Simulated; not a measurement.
# FeF5Rb2K, r2SCAN: a self-consistent calculation at fixed positions

Program: an electronic-structure code (development build), plane waves with its own PAW datasets. The cell is a crystal's, with a point defect. It was generated, and needn't be a real material.

## Input

Lengths are in Å, energies in eV and positions fractional. Keys for the starting density, mixing and convergence are left out.

```yaml
crystal:
  lattice:
    - [-0.262697, 4.435691, 4.261048]
    - [4.425348, -0.212599, 4.21095]
    - [4.483879, 4.444124, -0.27113]
  atoms:
    - { symbol: Fe, position: [0.015115, 0.991837, 0.004086], spin: 4.0 }
    - { symbol: F, position: [0.790232, 0.19983, 0.22007] }
    - { symbol: F, position: [0.211115, 0.797645, 0.206869] }
    - { symbol: F, position: [0.214193, 0.780738, 0.787735] }
    - { symbol: F, position: [0.220934, 0.223007, 0.785968] }
    - { symbol: F, position: [0.78933, 0.778585, 0.209513] }
    - { symbol: Rb, position: [0.248335, 0.249527, 0.247348] }
    - { symbol: Rb, position: [0.751857, 0.75071, 0.747144] }
    - { symbol: K, position: [0.49456, 0.494785, 0.505749] }
kpoints:
  mp_grid: { grid: [4, 4, 4], shift: [0.0, 0.5, 0.0] }
magnetization:
  spin_polarized: true
scf:
  occupations: { method: fermi_dirac }
hamiltonian:
  pseudopotentials: { kind: paw }
  xc: r2scan
total_charge: 1
basis:
  ecutwfc: 500
```

## Result

- Free energy: -16647.7853 eV per cell, -1849.7539 eV per atom (its zero depends on the PAW datasets)
- Energy extrapolated to zero smearing: -16647.7853 eV per cell
- Valence electrons: 77
- k-points at the start of the run: 32
- Spin: collinear
- Total spin moment of the cell: about 5.0 μB

Electrons near each atom are the smooth valence density's integral over a sphere (radii in Å: Fe 1.40, F 0.96, Rb 1.40, K 1.40). The spheres may overlap, only waves up to 11 Å⁻¹ are summed, and the values aren't ionic charges. The spin moments are the program's own, from other spheres that don't overlap.

| Atom | Electrons | Spin moment, μB |
|---|---|---|
| Fe 1 | 15.95 | 3.83 |
| F 2 | 6.71 | 0.11 |
| F 3 | 6.74 | 0.18 |
| F 4 | 6.71 | 0.11 |
| F 5 | 6.73 | 0.11 |
| F 6 | 6.72 | 0.12 |
| Rb 7 | 7.42 | 0.00 |
| Rb 8 | 7.42 | 0.00 |
| K 9 | 7.86 | 0.00 |

Long-wave Fourier components of the smooth valence density, as its integral over the cell times exp(-iG·r), in electrons:

| h k l | d, Å | Re | Im |
|---|---|---|---|
| 0 0 1 | 5.327 | 14.3 | -6.65 |
| 1 0 0 | 5.301 | 14.2 | -8.21 |
| 0 1 0 | 5.225 | 14.1 | 7.10 |
| 1 1 1 | 4.906 | 12.6 | -7.60 |
| 0 1 1 | 4.573 | 15.2 | -0.38 |
| 1 0 1 | 4.538 | 27.8 | -5.70 |
| 1 1 0 | 4.359 | 14.7 | 0.58 |
| 1 -1 0 | 3.300 | 22.8 | -4.28 |
| 1 0 -1 | 3.278 | 11.1 | -0.36 |
| 0 1 -1 | 3.229 | 22.1 | 5.42 |
| 1 1 2 | 3.147 | 21.5 | -3.58 |
| 2 1 1 | 3.065 | 20.6 | -3.22 |
| 1 2 1 | 3.046 | 9.85 | -0.75 |
| 1 -1 -1 | 2.826 | 3.20 | -6.40 |

This state isn't known to be the ground state.
